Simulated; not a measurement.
# O10La3Re2, r2SCAN: a self-consistent calculation at fixed positions

Program: an electronic-structure code (development build), plane waves with its own PAW datasets. The cell matches entry 1530887 of the Crystallography Open Database, at 0.975 times its volume per atom.

## Input

Lengths are in Å, energies in eV and positions fractional. Keys for the starting density, mixing and convergence are left out.

```yaml
crystal:
  lattice:
    - [3.916767, 3.899416, 0.0]
    - [3.916767, -3.899416, 0.0]
    - [3.030262, 0.0, -6.370236]
  atoms:
    - { symbol: O, position: [0.6754, 0.6754, 0.5267] }
    - { symbol: O, position: [0.3246, 0.3246, 0.4733] }
    - { symbol: O, position: [0.9037, 0.9037, 0.7189] }
    - { symbol: O, position: [0.0963, 0.0963, 0.2811] }
    - { symbol: La, position: [0.25651, 0.74349, 0.5] }
    - { symbol: La, position: [0.74349, 0.25651, 0.5] }
    - { symbol: O, position: [0.4013, 0.8717, 0.7878] }
    - { symbol: O, position: [0.1283, 0.5987, 0.2122] }
    - { symbol: O, position: [0.5987, 0.1283, 0.2122] }
    - { symbol: O, position: [0.8717, 0.4013, 0.7878] }
    - { symbol: La, position: [0.0, 0.0, 0.0] }
    - { symbol: Re, position: [0.63546, 0.63546, 0.82572] }
    - { symbol: Re, position: [0.36454, 0.36454, 0.17428] }
    - { symbol: O, position: [0.6455, 0.6455, 0.0978] }
    - { symbol: O, position: [0.3545, 0.3545, 0.9022] }
kpoints:
  mp_grid: { grid: [4, 4, 3], shift: [0.5, 0.5, 0.5] }
magnetization:
  spin_polarized: false
scf:
  occupations: { method: fermi_dirac }
  lower_state_search: "off"
hamiltonian:
  pseudopotentials: { kind: paw }
  xc: r2scan
basis:
  ecutwfc: 500
```

## Result

- Free energy: -46258.2045 eV per cell, -3083.8803 eV per atom (its zero depends on the PAW datasets)
- Energy extrapolated to zero smearing: -46258.1440 eV per cell
- Valence electrons: 123
- k-points at the start of the run: 16
- Spin: not polarised

Electrons near each atom are the smooth valence density's integral over a sphere (radii in Å: O 0.95, La 1.40, Re 1.40). The spheres may overlap, only waves up to 11 Å⁻¹ are summed, and the values aren't ionic charges.

| Atom | Electrons |
|---|---|
| O 1 | 5.77 |
| O 2 | 5.77 |
| O 3 | 5.85 |
| O 4 | 5.85 |
| La 5 | 8.19 |
| La 6 | 8.19 |
| O 7 | 5.79 |
| O 8 | 5.79 |
| O 9 | 5.79 |
| O 10 | 5.79 |
| La 11 | 8.16 |
| Re 12 | 14.91 |
| Re 13 | 14.91 |
| O 14 | 5.78 |
| O 15 | 5.78 |

Long-wave Fourier components of the smooth valence density, as its integral over the cell times exp(-iG·r), in electrons:

| h k l | d, Å | Re | Im |
|---|---|---|---|
| 0 0 1 | 6.370 | 4.32 | 0.00 |
| 0 1 0 | 5.240 | -12.7 | 0.00 |
| 1 0 0 | 5.240 | -12.7 | 0.00 |
| 0 1 1 | 4.879 | -21.3 | 0.00 |
| 1 0 1 | 4.879 | -21.3 | 0.00 |
| 1 -1 0 | 3.899 | 25.1 | 0.00 |
| 1 1 1 | 3.879 | 19.2 | 0.00 |
| 1 1 0 | 3.537 | 5.34 | 0.00 |
| 0 1 -1 | 3.533 | 13.7 | 0.00 |
| 1 0 -1 | 3.533 | 13.7 | 0.00 |
| 1 -1 1 | 3.326 | 14.1 | 0.00 |
| 1 -1 -1 | 3.326 | 14.1 | 0.00 |
| 0 1 2 | 3.213 | -0.90 | 0.00 |
| 1 0 2 | 3.213 | -0.90 | 0.00 |

This state isn't known to be the ground state.
